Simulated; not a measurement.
# AgAlS2, PBE: a self-consistent calculation at fixed positions

Program: an electronic-structure code (development build), plane waves with its own PAW datasets. The cell matches entry 7209296 of the Crystallography Open Database, at 1.047 times its volume per atom.

## Input

Lengths are in Å, energies in eV and positions fractional. Keys for the starting density, mixing and convergence are left out.

```yaml
crystal:
  lattice:
    - [3.554181, 0.0, 0.0]
    - [-1.77709, 3.078012, 0.0]
    - [0.0, 0.0, 6.945884]
  atoms:
    - { symbol: Ag, position: [0.3333, 0.6667, 0.545] }
    - { symbol: Al, position: [0.0, 0.0, 0.0] }
    - { symbol: S, position: [0.3333, 0.6667, 0.186] }
    - { symbol: S, position: [0.6667, 0.3333, 0.814] }
kpoints:
  mp_grid: { grid: [6, 6, 3], shift: [0.0, 0.0, 0.5] }
magnetization:
  spin_polarized: false
scf:
  occupations: { method: fermi_dirac, width: 0.067 }
  lower_state_search: "off"
hamiltonian:
  pseudopotentials: { kind: paw }
  xc: pbe
basis:
  ecutwfc: 420
```

## Result

- Free energy: -9934.9085 eV per cell, -2483.7271 eV per atom (its zero depends on the PAW datasets)
- Energy extrapolated to zero smearing: -9934.9085 eV per cell
- Valence electrons: 34
- k-points at the start of the run: 34
- Spin: not polarised

Electrons near each atom are the smooth valence density's integral over a sphere (radii in Å: Ag 1.40, Al 1.40, S 1.32). The spheres may overlap, only waves up to 11 Å⁻¹ are summed, and the values aren't ionic charges.

| Atom | Electrons |
|---|---|
| Ag 1 | 17.92 |
| Al 2 | 2.31 |
| S 3 | 5.45 |
| S 4 | 5.46 |

Long-wave Fourier components of the smooth valence density, as the integral over the cell of the density times exp(-iG·r), in electrons:

| h k l | d, Å | Re | Im |
|---|---|---|---|
| 0 0 1 | 6.946 | -10.5 | 4.81 |
| 0 0 2 | 3.473 | 7.94 | -7.45 |
| 0 1 0 | 3.078 | -8.68 | 11.1 |
| 1 0 0 | 3.078 | -8.68 | -11.1 |
| 1 -1 0 | 3.078 | -8.69 | 11.1 |
| 1 0 1 | 2.814 | 4.33 | 8.33 |
| 1 0 -1 | 2.814 | 6.01 | 11.7 |
| 0 1 1 | 2.814 | 6.01 | -11.7 |
| 0 1 -1 | 2.814 | 4.33 | -8.33 |
| 1 -1 1 | 2.814 | 6.02 | -11.7 |
| 1 -1 -1 | 2.814 | 4.34 | -8.32 |
| 0 0 3 | 2.315 | -9.40 | 7.51 |
| 1 0 2 | 2.304 | -9.75 | -4.66 |
| 1 0 -2 | 2.304 | 3.17 | -10.0 |

This state isn't known to be the ground state.
